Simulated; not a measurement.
# Zn2F4, r2SCAN: a self-consistent calculation at fixed positions

Program: an electronic-structure code (development build), plane waves with its own PAW datasets. The cell is strained, with displaced atoms. It was generated, and needn't be a real material.

## Input

Lengths are in Å, energies in eV and positions fractional. Keys for the starting density, mixing and convergence are left out.

```yaml
crystal:
  lattice:
    - [4.638432, -0.014317, 0.034843]
    - [-0.014317, 4.645478, 0.053057]
    - [0.023213, 0.035348, 3.089869]
  atoms:
    - { symbol: Zn, position: [0.00911, 0.02742, 0.98483] }
    - { symbol: Zn, position: [0.503685, 0.480114, 0.502416] }
    - { symbol: F, position: [0.280788, 0.317632, 0.005357] }
    - { symbol: F, position: [0.219717, 0.757281, 0.497247] }
    - { symbol: F, position: [0.71117, 0.700784, 0.984716] }
    - { symbol: F, position: [0.801333, 0.19733, 0.483559] }
kpoints:
  mp_grid: { grid: [4, 4, 6], shift: [0.0, 0.5, 0.0] }
magnetization:
  spin_polarized: false
scf:
  occupations: { method: fermi_dirac }
  lower_state_search: "off"
hamiltonian:
  pseudopotentials: { kind: paw }
  xc: r2scan
basis:
  ecutwfc: 500
```

## Result

- Free energy: -9893.7330 eV per cell, -1648.9555 eV per atom (its zero depends on the PAW datasets)
- Energy extrapolated to zero smearing: -9893.7330 eV per cell
- Valence electrons: 52
- k-points at the start of the run: 48
- Spin: not polarised

Electrons near each atom are the smooth valence density's integral over a sphere (radii in Å: Zn 1.40, F 0.96). The spheres may overlap, only waves up to 11 Å⁻¹ are summed, and the values aren't ionic charges.

| Atom | Electrons |
|---|---|
| Zn 1 | 11.67 |
| Zn 2 | 11.94 |
| F 3 | 6.82 |
| F 4 | 6.77 |
| F 5 | 6.76 |
| F 6 | 6.79 |

Long-wave Fourier components of the smooth valence density, as its integral over the cell times exp(-iG·r), in electrons:

| h k l | d, Å | Re | Im |
|---|---|---|---|
| 0 1 0 | 4.644 | -2.31 | -2.22 |
| 1 0 0 | 4.638 | 0.44 | -0.63 |
| 1 -1 0 | 3.292 | 18.5 | 2.80 |
| 1 1 0 | 3.271 | 19.0 | 0.07 |
| 0 0 1 | 3.089 | -0.05 | 0.61 |
| 0 1 1 | 2.600 | 8.99 | -0.11 |
| 1 0 1 | 2.589 | 10.6 | -0.15 |
| 1 0 -1 | 2.553 | 10.9 | -0.85 |
| 0 1 -1 | 2.545 | 10.6 | -0.82 |
| 0 2 0 | 2.322 | -1.20 | -2.29 |
| 2 0 0 | 2.319 | -1.86 | -0.52 |
| 1 1 1 | 2.277 | -16.3 | -2.82 |
| 1 -1 -1 | 2.259 | 16.6 | -0.58 |
| 1 -1 1 | 2.247 | 17.1 | 2.44 |

This state isn't known to be the ground state.
